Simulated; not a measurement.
# Sr2F2Bi2Se4N, r2SCAN: a self-consistent calculation at fixed positions

Program: an electronic-structure code (development build), plane waves with its own PAW datasets. The cell is a crystal's, with a point defect. It was generated, and needn't be a real material.

## Input

Lengths are in Å, energies in eV and positions fractional. Keys for the starting density, mixing and convergence are left out.

```yaml
crystal:
  lattice:
    - [4.25303, 0.020798, -0.06746]
    - [0.020798, 4.358785, 0.046587]
    - [-0.228462, 0.157772, 14.67793]
  atoms:
    - { symbol: Sr, position: [0.271091, 0.223421, 0.089392] }
    - { symbol: Sr, position: [0.781265, 0.71329, 0.899321] }
    - { symbol: F, position: [0.763941, 0.24542, 0.98712] }
    - { symbol: F, position: [0.254536, 0.79755, 0.995396] }
    - { symbol: Bi, position: [0.283237, 0.219892, 0.611095] }
    - { symbol: Bi, position: [0.81452, 0.74742, 0.352707] }
    - { symbol: Se, position: [0.236738, 0.262058, 0.373529] }
    - { symbol: Se, position: [0.710522, 0.704748, 0.6374] }
    - { symbol: Se, position: [0.241373, 0.220319, 0.819594] }
    - { symbol: Se, position: [0.74046, 0.822117, 0.186932] }
    - { symbol: "N", position: [0.806068, 0.182282, 0.746236] }
kpoints:
  mp_grid: { grid: [4, 4, 2], shift: [0.5, 0.5, 0.0] }
magnetization:
  spin_polarized: false
scf:
  occupations: { method: fermi_dirac }
  lower_state_search: "off"
hamiltonian:
  pseudopotentials: { kind: paw }
  xc: r2scan
basis:
  ecutwfc: 500
```

## Result

- Free energy: -55857.2003 eV per cell, -5077.9273 eV per atom (its zero depends on the PAW datasets)
- Energy extrapolated to zero smearing: -55857.1221 eV per cell
- Valence electrons: 133
- k-points at the start of the run: 16
- Spin: not polarised

Electrons near each atom are the smooth valence density's integral over a sphere (radii in Å: Sr 1.40, F 0.96, Bi 1.40, Se 1.40, N 1.02). The spheres may overlap, only waves up to 11 Å⁻¹ are summed, and the values aren't ionic charges.

| Atom | Electrons |
|---|---|
| Sr 1 | 7.99 |
| Sr 2 | 8.00 |
| F 3 | 6.74 |
| F 4 | 6.74 |
| Bi 5 | 12.57 |
| Bi 6 | 12.75 |
| Se 7 | 14.97 |
| Se 8 | 14.88 |
| Se 9 | 14.99 |
| Se 10 | 15.20 |
| N 11 | 4.43 |

Long-wave Fourier components of the smooth valence density, as its integral over the cell times exp(-iG·r), in electrons:

| h k l | d, Å | Re | Im |
|---|---|---|---|
| 0 0 1 | 14.670 | 1.22 | 4.46 |
| 0 0 2 | 7.335 | -9.07 | 2.37 |
| 0 0 3 | 4.890 | 21.7 | 2.64 |
| 0 1 0 | 4.358 | 8.75 | -5.37 |
| 1 0 0 | 4.251 | 1.94 | 2.91 |
| 0 1 1 | 4.202 | 22.1 | -2.24 |
| 0 1 -1 | 4.153 | -8.75 | 4.66 |
| 1 0 -1 | 4.118 | -6.63 | 5.76 |
| 1 0 1 | 4.049 | 8.83 | -1.83 |
| 0 1 2 | 3.783 | 8.75 | -7.12 |
| 1 0 -2 | 3.730 | -15.5 | -23.4 |
| 0 1 -2 | 3.711 | -16.8 | 0.19 |
| 0 0 4 | 3.667 | -35.6 | -2.78 |
| 1 0 2 | 3.629 | 12.1 | 1.40 |

This state isn't known to be the ground state.
